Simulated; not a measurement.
# Ni2HoSi2, r2SCAN +U: a self-consistent calculation at fixed positions

Program: an electronic-structure code (development build), plane waves with its own PAW datasets. The cell matches entry 1537823 of the Crystallography Open Database, at 1.016 times its volume per atom.

## Input

Lengths are in Å, energies in eV and positions fractional. Keys for the starting density, mixing and convergence are left out.

```yaml
crystal:
  lattice:
    - [-1.97951794, 1.97951794, 4.78894551]
    - [1.97951794, -1.97951794, 4.78894551]
    - [1.97951794, 1.97951794, -4.78894551]
  atoms:
    - { symbol: Ni, position: [0.75, 0.25, 0.5], spin: 2.0 }
    - { symbol: Ni, position: [0.25, 0.75, 0.5], spin: -2.0 }
    - { symbol: Ho, position: [0.0, 0.0, 0.0], spin: 4.0 }
    - { symbol: Si, position: [0.39, 0.39, 0.0], spin: 0.0 }
    - { symbol: Si, position: [0.61, 0.61, 0.0], spin: 0.0 }
kpoints:
  mp_grid: { grid: [5, 5, 6], shift: [0.0, 0.0, 0.0] }
magnetization:
  spin_polarized: true
scf:
  occupations: { method: gaussian, width: 0.1309 }
hamiltonian:
  pseudopotentials: { kind: paw }
  xc: r2scan
  hubbard:
    projectors: all-electron-ortho-atomic
    sites:
      - { species: Ho, l: f, u_eff: 5.17 }
      - { species: Ni, l: d, u_eff: 5.84 }
basis:
  ecutwfc: 500
```

## Result

- Free energy: -24299.4488 eV per cell, -4859.8898 eV per atom (its zero depends on the PAW datasets)
- Energy extrapolated to zero smearing: -24299.4445 eV per cell
- Valence electrons: 65
- k-points at the start of the run: 76 (the crystal's symmetry wasn't imposed)
- Spin: collinear
- Total spin moment of the cell: about 4.1 μB

Electrons near each atom are the smooth valence density's integral over a sphere (radii in Å: Ni 1.38, Ho 1.40, Si 1.40). The spheres may overlap, only waves up to 11 Å⁻¹ are summed, and the values aren't ionic charges. The spin moments are the program's own, from other spheres that don't overlap.

| Atom | Electrons | Spin moment, μB |
|---|---|---|
| Ni 1 | 17.82 | 0.94 |
| Ni 2 | 17.82 | -0.94 |
| Ho 3 | 18.84 | 4.06 |
| Si 4 | 3.90 | -0.01 |
| Si 5 | 3.90 | -0.01 |

Long-wave Fourier components of the smooth valence density, as its integral over the cell times exp(-iG·r), in electrons:

| h k l | d, Å | Re | Im |
|---|---|---|---|
| 1 1 -1 | 4.789 | -13.9 | 0.00 |
| 0 1 -1 | 3.659 | 12.4 | 0.00 |
| 0 1 0 | 3.659 | 12.4 | 0.00 |
| 1 0 0 | 3.659 | 12.4 | 0.00 |
| 1 0 -1 | 3.659 | 12.4 | 0.00 |
| 1 -1 0 | 2.800 | -11.9 | 0.00 |
| 0 0 1 | 2.800 | -11.9 | 0.00 |
| 1 2 -2 | 2.485 | 12.0 | 0.00 |
| 1 2 -1 | 2.485 | 12.0 | 0.00 |
| 2 1 -2 | 2.485 | 12.0 | 0.00 |
| 2 1 -1 | 2.485 | 12.0 | 0.00 |
| 0 2 -1 | 2.417 | 35.6 | 0.00 |
| 1 1 0 | 2.417 | 35.6 | 0.00 |
| 1 1 -2 | 2.417 | 35.6 | 0.00 |

This state isn't known to be the ground state. An open f shell has many self-consistent states, and a run often ends in a higher one.
